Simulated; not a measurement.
# Os2Si2La, r2SCAN: a self-consistent calculation at fixed positions

Program: an electronic-structure code (development build), plane waves with its own PAW datasets. The cell is strained, with displaced atoms. It was generated, and needn't be a real material.

## Input

Lengths are in Å, energies in eV and positions fractional. Keys for the starting density, mixing and convergence are left out.

```yaml
crystal:
  lattice:
    - [0.071631, 4.031848, -0.086516]
    - [4.106606, 0.071631, 0.018277]
    - [2.067225, 2.155374, -4.950229]
  atoms:
    - { symbol: Os, position: [0.720943, 0.260339, 0.485465] }
    - { symbol: Os, position: [0.221202, 0.751, 0.489363] }
    - { symbol: Si, position: [0.342664, 0.341284, 0.248105] }
    - { symbol: Si, position: [0.607751, 0.610214, 0.747662] }
    - { symbol: La, position: [0.963141, 0.020969, 0.012859] }
kpoints:
  mp_grid: { grid: [5, 5, 4], shift: [0.0, 0.5, 0.0] }
magnetization:
  spin_polarized: false
scf:
  occupations: { method: fermi_dirac }
  lower_state_search: "off"
hamiltonian:
  pseudopotentials: { kind: paw }
  xc: r2scan
basis:
  ecutwfc: 500
```

## Result

- Free energy: -30340.8378 eV per cell, -6068.1676 eV per atom (its zero depends on the PAW datasets)
- Energy extrapolated to zero smearing: -30340.7951 eV per cell
- Valence electrons: 51
- k-points at the start of the run: 51
- Spin: not polarised

Electrons near each atom are the smooth valence density's integral over a sphere (radii in Å: Os 1.40, Si 1.40, La 1.40). The spheres may overlap, only waves up to 11 Å⁻¹ are summed, and the values aren't ionic charges.

| Atom | Electrons |
|---|---|
| Os 1 | 15.32 |
| Os 2 | 15.33 |
| Si 3 | 4.44 |
| Si 4 | 4.19 |
| La 5 | 8.40 |

Long-wave Fourier components of the smooth valence density, as its integral over the cell times exp(-iG·r), in electrons:

| h k l | d, Å | Re | Im |
|---|---|---|---|
| 0 0 1 | 4.913 | -18.5 | -2.65 |
| 0 1 0 | 3.801 | 2.57 | -1.12 |
| 1 0 1 | 3.784 | 3.20 | 0.48 |
| 0 1 1 | 3.774 | 3.19 | -1.65 |
| 1 0 0 | 3.672 | 3.00 | 0.89 |
| 1 1 1 | 2.927 | -11.6 | -3.24 |
| 1 -1 0 | 2.825 | -11.5 | -2.48 |
| 1 0 2 | 2.596 | 3.55 | 0.27 |
| 0 1 -1 | 2.573 | 4.57 | -0.09 |
| 0 1 2 | 2.548 | 3.52 | -0.67 |
| 1 1 2 | 2.541 | 17.3 | 4.37 |
| 1 0 -1 | 2.489 | 3.24 | 0.92 |
| 1 -1 1 | 2.489 | 16.5 | 5.03 |
| 1 1 0 | 2.489 | 17.0 | 2.34 |

This state isn't known to be the ground state.
